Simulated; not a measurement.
# W2Li2O8Ni, PBE: a self-consistent calculation at fixed positions

Program: an electronic-structure code (development build), plane waves with its own PAW datasets. The cell matches entry 4002304 of the Crystallography Open Database, at 1.010 times its volume per atom.

## Input

Lengths are in Å, energies in eV and positions fractional. Keys for the starting density, mixing and convergence are left out.

```yaml
crystal:
  lattice:
    - [4.922482, 0.0, 0.0]
    - [-2.414905, 5.07435, 0.0]
    - [0.151316, 2.192977, 5.430711]
  atoms:
    - { symbol: W, position: [0.2643, 0.5337, 0.6649] }
    - { symbol: W, position: [0.7357, 0.4663, 0.3351] }
    - { symbol: Li, position: [0.027, 0.072, 0.254] }
    - { symbol: Li, position: [0.973, 0.928, 0.746] }
    - { symbol: O, position: [0.9678, 0.2421, 0.9231] }
    - { symbol: O, position: [0.0322, 0.7579, 0.0769] }
    - { symbol: O, position: [0.5136, 0.7499, 0.81] }
    - { symbol: O, position: [0.4864, 0.2501, 0.19] }
    - { symbol: O, position: [0.5482, 0.7218, 0.3299] }
    - { symbol: O, position: [0.4518, 0.2782, 0.6701] }
    - { symbol: O, position: [0.0437, 0.7276, 0.543] }
    - { symbol: O, position: [0.9563, 0.2724, 0.457] }
    - { symbol: Ni, position: [0.5, 0.0, 0.0] }
kpoints:
  mp_grid: { grid: [4, 4, 4], shift: [0.0, 0.5, 0.5] }
magnetization:
  spin_polarized: false
scf:
  occupations: { method: fermi_dirac }
  lower_state_search: "off"
hamiltonian:
  pseudopotentials: { kind: paw }
  xc: pbe
basis:
  ecutwfc: 420
```

## Result

- Free energy: -31563.5676 eV per cell, -2427.9667 eV per atom (its zero depends on the PAW datasets)
- Energy extrapolated to zero smearing: -31563.4661 eV per cell
- Valence electrons: 100
- k-points at the start of the run: 32
- Spin: not polarised

Electrons near each atom are the smooth valence density's integral over a sphere (radii in Å: W 1.40, Li 1.40, O 0.95, Ni 1.38). The spheres may overlap, only waves up to 11 Å⁻¹ are summed, and the values aren't ionic charges.

| Atom | Electrons |
|---|---|
| W 1 | 13.63 |
| W 2 | 13.63 |
| Li 3 | 3.48 |
| Li 4 | 3.48 |
| O 5 | 5.77 |
| O 6 | 5.77 |
| O 7 | 5.78 |
| O 8 | 5.78 |
| O 9 | 5.75 |
| O 10 | 5.75 |
| O 11 | 5.78 |
| O 12 | 5.78 |
| Ni 13 | 17.52 |

Long-wave Fourier components of the smooth valence density, as the integral over the cell of the density times exp(-iG·r), in electrons:

| h k l | d, Å | Re | Im |
|---|---|---|---|
| 0 0 1 | 5.431 | 2.80 | 0.00 |
| 0 1 0 | 4.705 | -2.94 | 0.00 |
| 0 1 1 | 4.482 | 23.9 | 0.00 |
| 1 -1 0 | 4.362 | -13.6 | 0.00 |
| 1 0 0 | 4.360 | -12.7 | 0.00 |
| 1 0 1 | 3.778 | 2.27 | 0.00 |
| 1 -1 -1 | 3.685 | 4.19 | 0.00 |
| 1 -1 1 | 3.173 | -27.5 | 0.00 |
| 1 0 -1 | 3.116 | -26.3 | 0.00 |
| 0 1 -1 | 3.038 | 26.0 | 0.00 |
| 0 1 2 | 2.861 | 17.4 | 0.00 |
| 1 1 1 | 2.761 | -24.6 | 0.00 |
| 1 -2 -1 | 2.726 | -23.8 | 0.00 |
| 0 0 2 | 2.715 | 4.47 | 0.00 |

This state isn't known to be the ground state. Spin polarisation was switched off, and a magnetic state may lie much lower.
